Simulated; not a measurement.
# La3Ni2F6, r2SCAN: a self-consistent calculation at fixed positions

Program: an electronic-structure code (development build), plane waves with its own PAW datasets. The cell is a known structure type with other elements put in, then strained and with its atoms displaced. It was generated, and needn't be a real material.

## Input

Lengths are in Å, energies in eV and positions fractional. Keys for the starting density, mixing and convergence are left out.

```yaml
crystal:
  lattice:
    - [0.062409, 4.075677, -0.059236]
    - [4.136091, 0.062409, -0.055083]
    - [2.233296, 2.213196, -10.123855]
  atoms:
    - { symbol: La, position: [0.511099, 0.482656, 0.986188] }
    - { symbol: La, position: [0.288703, 0.288372, 0.379394] }
    - { symbol: La, position: [0.706286, 0.663688, 0.654254] }
    - { symbol: Ni, position: [0.102321, 0.121841, 0.819363] }
    - { symbol: Ni, position: [0.836229, 0.929116, 0.157717] }
    - { symbol: F, position: [0.780629, 0.279836, 0.481163] }
    - { symbol: F, position: [0.293585, 0.763132, 0.477518] }
    - { symbol: F, position: [0.589302, 0.979951, 0.81764] }
    - { symbol: F, position: [0.057121, 0.587211, 0.843134] }
    - { symbol: F, position: [0.376317, 0.886151, 0.161005] }
    - { symbol: F, position: [0.8311, 0.388097, 0.184001] }
kpoints:
  mp_grid: { grid: [5, 5, 2], shift: [0.5, 0.5, 0.0] }
magnetization:
  spin_polarized: false
scf:
  occupations: { method: fermi_dirac }
  lower_state_search: "off"
hamiltonian:
  pseudopotentials: { kind: paw }
  xc: r2scan
basis:
  ecutwfc: 500
```

## Result

- Free energy: -35350.9711 eV per cell, -3213.7246 eV per atom (its zero depends on the PAW datasets)
- Energy extrapolated to zero smearing: -35350.8579 eV per cell
- Valence electrons: 111
- k-points at the start of the run: 26
- Spin: not polarised

Electrons near each atom are the smooth valence density's integral over a sphere (radii in Å: La 1.40, Ni 1.38, F 0.96). The spheres may overlap, only waves up to 11 Å⁻¹ are summed, and the values aren't ionic charges.

| Atom | Electrons |
|---|---|
| La 1 | 8.23 |
| La 2 | 8.32 |
| La 3 | 8.23 |
| Ni 4 | 17.63 |
| Ni 5 | 17.77 |
| F 6 | 6.81 |
| F 7 | 6.79 |
| F 8 | 6.80 |
| F 9 | 6.78 |
| F 10 | 6.75 |
| F 11 | 6.74 |

Long-wave Fourier components of the smooth valence density, as its integral over the cell times exp(-iG·r), in electrons:

| h k l | d, Å | Re | Im |
|---|---|---|---|
| 0 0 1 | 10.061 | 13.5 | 1.60 |
| 0 0 2 | 5.030 | -13.4 | 2.67 |
| 0 1 1 | 4.070 | 13.7 | 0.33 |
| 0 1 0 | 4.029 | 14.8 | -1.38 |
| 1 0 1 | 4.014 | 16.7 | 9.50 |
| 1 0 0 | 3.970 | 10.0 | 6.52 |
| 0 1 2 | 3.561 | 2.15 | -3.95 |
| 1 0 2 | 3.526 | 12.9 | 0.10 |
| 0 1 -1 | 3.479 | 5.34 | 3.93 |
| 1 0 -1 | 3.439 | -5.04 | -0.29 |
| 0 0 3 | 3.354 | -48.1 | -11.1 |
| 1 1 1 | 2.946 | 7.68 | -3.40 |
| 0 1 3 | 2.922 | -31.0 | -9.17 |
| 1 0 3 | 2.904 | -26.1 | -4.79 |

This state isn't known to be the ground state.
